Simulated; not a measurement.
# O6SrAl2B2, PBE: a self-consistent calculation at fixed positions

Program: an electronic-structure code (development build), plane waves with its own PAW datasets. The cell is a crystal's, with a point defect. It was generated, and needn't be a real material.

## Input

Lengths are in Å, energies in eV and positions fractional. Keys for the starting density, mixing and convergence are left out.

```yaml
crystal:
  lattice:
    - [2.40252, 4.287523, -0.034944]
    - [-2.47506, 4.329404, -0.026103]
    - [0.009796, -2.92965, 8.063905]
  atoms:
    - { symbol: O, position: [0.511543, 0.483251, 0.494042] }
    - { symbol: O, position: [0.31009, 0.986682, 0.804351] }
    - { symbol: O, position: [0.96107, 0.466929, 0.792366] }
    - { symbol: O, position: [0.52387, 0.036861, 0.221031] }
    - { symbol: O, position: [0.048314, 0.692472, 0.195488] }
    - { symbol: O, position: [0.646167, 0.522221, 0.200229] }
    - { symbol: Sr, position: [0.007278, 0.999257, 0.989916] }
    - { symbol: Al, position: [0.597883, 0.55792, 0.727428] }
    - { symbol: Al, position: [0.399092, 0.396088, 0.28416] }
    - { symbol: B, position: [0.733312, 0.747926, 0.214026] }
    - { symbol: B, position: [0.261094, 0.266444, 0.796198] }
kpoints:
  mp_grid: { grid: [4, 4, 3], shift: [0.5, 0.0, 0.0] }
magnetization:
  spin_polarized: false
scf:
  occupations: { method: fermi_dirac }
  lower_state_search: "off"
hamiltonian:
  pseudopotentials: { kind: paw }
  xc: pbe
basis:
  ecutwfc: 420
```

## Result

- Free energy: -8344.6635 eV per cell, -758.6058 eV per atom (its zero depends on the PAW datasets)
- Energy extrapolated to zero smearing: -8344.6635 eV per cell
- Valence electrons: 58
- k-points at the start of the run: 24
- Spin: not polarised

Electrons near each atom are the smooth valence density's integral over a sphere (radii in Å: O 0.95, Sr 1.40, Al 1.40, B 1.15). The spheres may overlap, only waves up to 11 Å⁻¹ are summed, and the values aren't ionic charges.

| Atom | Electrons |
|---|---|
| O 1 | 5.76 |
| O 2 | 5.96 |
| O 3 | 6.12 |
| O 4 | 6.17 |
| O 5 | 5.88 |
| O 6 | 5.88 |
| Sr 7 | 8.00 |
| Al 8 | 3.86 |
| Al 9 | 5.10 |
| B 10 | 5.57 |
| B 11 | 5.01 |

Long-wave Fourier components of the smooth valence density, as its integral over the cell times exp(-iG·r), in electrons:

| h k l | d, Å | Re | Im |
|---|---|---|---|
| 0 0 1 | 8.043 | 11.4 | -5.35 |
| 1 1 -1 | 4.251 | -12.9 | 0.83 |
| 0 1 0 | 4.207 | -3.17 | 2.83 |
| 1 0 0 | 4.144 | -1.57 | -0.21 |
| 1 1 0 | 4.039 | 0.38 | -4.32 |
| 0 1 -1 | 4.035 | 3.53 | 0.22 |
| 0 0 2 | 4.021 | -15.1 | -0.69 |
| 1 0 -1 | 3.991 | 3.26 | -8.05 |
| 1 1 -2 | 3.530 | 15.3 | 4.99 |
| 0 1 1 | 3.482 | 16.3 | 3.61 |
| 1 0 1 | 3.438 | 19.0 | 5.45 |
| 0 1 -2 | 3.206 | -2.29 | -5.65 |
| 1 1 1 | 3.191 | 6.63 | -4.41 |
| 1 0 -2 | 3.190 | -3.35 | -1.93 |

This state isn't known to be the ground state.
